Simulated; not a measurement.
# Ir2B2Ba, r2SCAN: a self-consistent calculation at fixed positions

Program: an electronic-structure code (development build), plane waves with its own PAW datasets. The cell is strained, with displaced atoms. It was generated, and needn't be a real material.

## Input

Lengths are in Å, energies in eV and positions fractional. Keys for the starting density, mixing and convergence are left out.

```yaml
crystal:
  lattice:
    - [-0.008603, 3.934929, 0.000935]
    - [3.921066, -0.008603, -0.056145]
    - [2.037609, 1.961808, -5.686949]
  atoms:
    - { symbol: Ir, position: [0.752747, 0.245756, 0.506312] }
    - { symbol: Ir, position: [0.255613, 0.750688, 0.495015] }
    - { symbol: B, position: [0.375645, 0.37527, 0.251752] }
    - { symbol: B, position: [0.623895, 0.632567, 0.743013] }
    - { symbol: Ba, position: [0.991017, 0.994945, 0.005154] }
kpoints:
  mp_grid: { grid: [5, 5, 3], shift: [0.5, 0.5, 0.0] }
magnetization:
  spin_polarized: false
scf:
  occupations: { method: fermi_dirac }
  lower_state_search: "off"
hamiltonian:
  pseudopotentials: { kind: paw }
  xc: r2scan
basis:
  ecutwfc: 500
```

## Result

- Free energy: -30174.8383 eV per cell, -6034.9677 eV per atom (its zero depends on the PAW datasets)
- Energy extrapolated to zero smearing: -30174.7867 eV per cell
- Valence electrons: 50
- k-points at the start of the run: 38
- Spin: not polarised

Electrons near each atom are the smooth valence density's integral over a sphere (radii in Å: Ir 1.40, B 1.15, Ba 1.40). The spheres may overlap, only waves up to 11 Å⁻¹ are summed, and the values aren't ionic charges.

| Atom | Electrons |
|---|---|
| Ir 1 | 15.95 |
| Ir 2 | 15.95 |
| B 3 | 2.47 |
| B 4 | 2.49 |
| Ba 5 | 7.45 |

Long-wave Fourier components of the smooth valence density, as its integral over the cell times exp(-iG·r), in electrons:

| h k l | d, Å | Re | Im |
|---|---|---|---|
| 0 0 1 | 5.658 | -22.0 | -0.11 |
| 0 1 1 | 3.737 | 2.80 | 0.02 |
| 1 0 0 | 3.717 | 2.03 | 0.27 |
| 1 0 1 | 3.716 | 1.72 | 0.10 |
| 0 1 0 | 3.671 | 2.67 | 0.21 |
| 0 0 2 | 2.829 | 19.2 | -0.43 |
| 1 -1 0 | 2.783 | -13.1 | 0.83 |
| 1 1 1 | 2.771 | -13.1 | 0.50 |
| 0 1 2 | 2.758 | 3.44 | -0.08 |
| 1 0 -1 | 2.723 | 5.11 | 0.20 |
| 1 0 2 | 2.722 | 5.48 | -0.01 |
| 0 1 -1 | 2.680 | 3.28 | 0.09 |
| 1 -1 -1 | 2.518 | 18.6 | -0.42 |
| 1 1 2 | 2.509 | 18.4 | -0.33 |

This state isn't known to be the ground state.
